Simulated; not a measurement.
# Cr4Si4, LDA: a self-consistent calculation at fixed positions

Program: an electronic-structure code (development build), plane waves with its own PAW datasets. The cell is a known structure type with other elements put in, at an estimated volume. It was generated, and needn't be a real material.

## Input

Lengths are in Å, energies in eV and positions fractional. Keys for the starting density, mixing and convergence are left out.

```yaml
crystal:
  lattice:
    - [4.48585594, 0.0, 0.0]
    - [0.0, 4.48585594, 0.0]
    - [0.0, 0.0, 4.48585594]
  atoms:
    - { symbol: Cr, position: [0.1381, 0.1381, 0.1381], spin: 3, spin_axis: [0.44827, 0.82063, -0.35443] }
    - { symbol: Cr, position: [0.3619, 0.8619, 0.6381], spin: 3, spin_axis: [0.1603, 0.79816, 0.58072] }
    - { symbol: Cr, position: [0.6381, 0.3619, 0.8619], spin: 3, spin_axis: [-0.51852, 0.7206, 0.46029] }
    - { symbol: Cr, position: [0.8619, 0.6381, 0.3619], spin: 3, spin_axis: [-0.20879, -0.92075, -0.32958] }
    - { symbol: Si, position: [0.8462, 0.8462, 0.8462] }
    - { symbol: Si, position: [0.6538, 0.1538, 0.3462] }
    - { symbol: Si, position: [0.3462, 0.6538, 0.1538] }
    - { symbol: Si, position: [0.1538, 0.3462, 0.6538] }
kpoints:
  mp_grid: { grid: [4, 4, 4], shift: [0.0, 0.0, 0.0] }
magnetization:
  noncollinear: true
  spin_orbit: false
scf:
  occupations: { method: fermi_dirac, width: 0.0426 }
hamiltonian:
  pseudopotentials: { kind: paw }
  xc: lda
basis:
  ecutwfc: 420
```

## Result

- Free energy: -15729.7214 eV per cell, -1966.2152 eV per atom (its zero depends on the PAW datasets)
- Energy extrapolated to zero smearing: -15729.6939 eV per cell
- Valence electrons: 72
- k-points at the start of the run: 64
- Spin: spinor wavefunctions, with every site's spin moment under 0.01 μB

Electrons near each atom are the smooth valence density's integral over a sphere (radii in Å: Cr 1.40, Si 1.40). The spheres may overlap, only waves up to 11 Å⁻¹ are summed, and the values aren't ionic charges.

| Atom | Electrons |
|---|---|
| Cr 1 | 14.23 |
| Cr 2 | 14.23 |
| Cr 3 | 14.23 |
| Cr 4 | 14.23 |
| Si 5 | 4.14 |
| Si 6 | 4.14 |
| Si 7 | 4.14 |
| Si 8 | 4.14 |

Long-wave Fourier components of the smooth valence density, as its integral over the cell times exp(-iG·r), in electrons:

| h k l | d, Å | Re | Im |
|---|---|---|---|
| 0 1 1 | 3.172 | 0.00 | -17.0 |
| 0 1 -1 | 3.172 | 0.00 | -17.0 |
| 1 0 1 | 3.172 | 0.00 | -17.0 |
| 1 0 -1 | 3.172 | 0.00 | 17.0 |
| 1 1 0 | 3.172 | 0.00 | -17.0 |
| 1 -1 0 | 3.172 | 0.00 | -17.0 |
| 1 1 1 | 2.590 | 9.73 | 13.5 |
| 1 1 -1 | 2.590 | 9.73 | -13.5 |
| 1 -1 1 | 2.590 | 9.73 | -13.5 |
| 1 -1 -1 | 2.590 | 9.73 | 13.5 |
| 0 0 2 | 2.243 | -5.19 | 0.00 |
| 0 2 0 | 2.243 | -5.19 | 0.00 |
| 2 0 0 | 2.243 | -5.19 | 0.00 |
| 0 1 2 | 2.006 | 0.00 | -16.6 |

This state isn't known to be the ground state.
